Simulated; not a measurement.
# CoBr2, r2SCAN: a self-consistent calculation at fixed positions

Program: an electronic-structure code (development build), plane waves with its own PAW datasets. The cell is strained, with displaced atoms. It was generated, and needn't be a real material.

## Input

Lengths are in Å, energies in eV and positions fractional. Keys for the starting density, mixing and convergence are left out.

```yaml
crystal:
  lattice:
    - [1.839827, 3.229416, -0.002108]
    - [-1.84919, 3.234821, 0.018003]
    - [-0.033446, 0.015262, 6.228489]
  atoms:
    - { symbol: Co, position: [0.965621, 0.019222, 0.967617] }
    - { symbol: Br, position: [0.309976, 0.298618, 0.261468] }
    - { symbol: Br, position: [0.673979, 0.6663, 0.758898] }
kpoints:
  mp_grid: { grid: [6, 6, 3], shift: [0.5, 0.5, 0.0] }
magnetization:
  spin_polarized: false
scf:
  occupations: { method: gaussian, width: 0.0427 }
  lower_state_search: "off"
hamiltonian:
  pseudopotentials: { kind: paw }
  xc: r2scan
basis:
  ecutwfc: 500
```

## Result

- Free energy: -10717.3179 eV per cell, -3572.4393 eV per atom (its zero depends on the PAW datasets)
- Energy extrapolated to zero smearing: -10717.3145 eV per cell
- Valence electrons: 31
- k-points at the start of the run: 54
- Spin: not polarised

Electrons near each atom are the smooth valence density's integral over a sphere (radii in Å: Co 1.39, Br 1.40). The spheres may overlap, only waves up to 11 Å⁻¹ are summed, and the values aren't ionic charges.

| Atom | Electrons |
|---|---|
| Co 1 | 16.16 |
| Br 2 | 6.00 |
| Br 3 | 6.12 |

Long-wave Fourier components of the smooth valence density, as the integral over the cell of the density times exp(-iG·r), in electrons:

| h k l | d, Å | Re | Im |
|---|---|---|---|
| 0 0 1 | 6.228 | 15.2 | 3.07 |
| 1 1 0 | 3.232 | 8.67 | 0.54 |
| 0 1 0 | 3.208 | 10.3 | -1.84 |
| 1 0 0 | 3.200 | 9.99 | 2.64 |
| 0 0 2 | 3.114 | 5.69 | 5.89 |
| 1 1 1 | 2.874 | 15.6 | 4.02 |
| 0 1 1 | 2.866 | 7.47 | 0.79 |
| 1 1 -1 | 2.863 | 8.40 | -2.21 |
| 1 0 -1 | 2.854 | 16.8 | 0.66 |
| 1 0 1 | 2.838 | 6.49 | 5.07 |
| 0 1 -1 | 2.838 | 16.1 | -3.13 |
| 1 1 2 | 2.248 | 10.9 | 5.16 |
| 0 1 2 | 2.248 | 11.2 | 2.98 |
| 1 0 -2 | 2.240 | 11.3 | -1.84 |

This state isn't known to be the ground state. Spin polarisation was switched off, and a magnetic state may lie much lower.
